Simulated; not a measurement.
# Fe2In4S7Se, PBE: a self-consistent calculation at fixed positions

Program: an electronic-structure code (development build), plane waves with its own PAW datasets. The cell is a crystal's, with a point defect. It was generated, and needn't be a real material.

## Input

Lengths are in Å, energies in eV and positions fractional. Keys for the starting density, mixing and convergence are left out.

```yaml
crystal:
  lattice:
    - [0.081145, 5.462296, 5.400833]
    - [5.468817, 0.064429, 5.417549]
    - [5.44918, 5.459376, 0.084065]
  atoms:
    - { symbol: Fe, position: [0.002511, 0.989189, 0.00069] }
    - { symbol: Fe, position: [0.24513, 0.248165, 0.255129] }
    - { symbol: In, position: [0.626124, 0.624865, 0.622202] }
    - { symbol: In, position: [0.117954, 0.619354, 0.634212] }
    - { symbol: In, position: [0.621241, 0.62414, 0.125025] }
    - { symbol: In, position: [0.619546, 0.124296, 0.629175] }
    - { symbol: S, position: [0.386988, 0.388946, 0.380289] }
    - { symbol: S, position: [0.405952, 0.870537, 0.862553] }
    - { symbol: S, position: [0.388816, 0.381431, 0.844929] }
    - { symbol: Se, position: [0.872267, 0.392242, 0.870845] }
    - { symbol: S, position: [0.852601, 0.375094, 0.385491] }
    - { symbol: S, position: [0.867411, 0.867072, 0.86367] }
    - { symbol: S, position: [0.378385, 0.853235, 0.386303] }
    - { symbol: S, position: [0.865736, 0.866018, 0.399288] }
kpoints:
  mp_grid: { grid: [3, 3, 3], shift: [0.0, 0.5, 0.5] }
magnetization:
  spin_polarized: false
scf:
  occupations: { method: fermi_dirac }
  lower_state_search: "off"
hamiltonian:
  pseudopotentials: { kind: paw }
  xc: pbe
basis:
  ecutwfc: 420
```

## Result

- Free energy: -43137.7487 eV per cell, -3081.2678 eV per atom (its zero depends on the PAW datasets)
- Energy extrapolated to zero smearing: -43137.4245 eV per cell
- Valence electrons: 142
- k-points at the start of the run: 14
- Spin: not polarised

Electrons near each atom are the smooth valence density's integral over a sphere (radii in Å: Fe 1.40, In 1.40, S 1.32, Se 1.40). The spheres may overlap, only waves up to 11 Å⁻¹ are summed, and the values aren't ionic charges.

| Atom | Electrons |
|---|---|
| Fe 1 | 15.18 |
| Fe 2 | 15.13 |
| In 3 | 11.46 |
| In 4 | 11.50 |
| In 5 | 11.49 |
| In 6 | 11.49 |
| S 7 | 5.33 |
| S 8 | 5.34 |
| S 9 | 5.32 |
| Se 10 | 15.14 |
| S 11 | 5.31 |
| S 12 | 5.32 |
| S 13 | 5.29 |
| S 14 | 5.31 |

Long-wave Fourier components of the smooth valence density, as its integral over the cell times exp(-iG·r), in electrons:

| h k l | d, Å | Re | Im |
|---|---|---|---|
| 1 1 1 | 6.329 | 2.71 | -10.6 |
| 0 1 0 | 6.230 | -10.4 | -2.34 |
| 1 0 0 | 6.204 | 3.66 | 9.95 |
| 0 0 1 | 6.199 | 3.02 | 10.8 |
| 1 0 1 | 5.428 | -0.29 | 9.06 |
| 0 1 1 | 5.418 | -0.67 | -8.11 |
| 1 1 0 | 5.366 | -1.50 | -9.17 |
| 1 1 2 | 3.856 | 34.6 | -1.54 |
| 1 2 1 | 3.848 | 17.0 | 4.24 |
| 2 1 1 | 3.840 | 34.7 | 1.11 |
| 1 -1 0 | 3.813 | 16.8 | -1.89 |
| 0 1 -1 | 3.793 | 16.8 | 2.61 |
| 1 0 -1 | 3.777 | 34.5 | 0.15 |
| 2 1 2 | 3.296 | 29.8 | -16.6 |

This state isn't known to be the ground state.
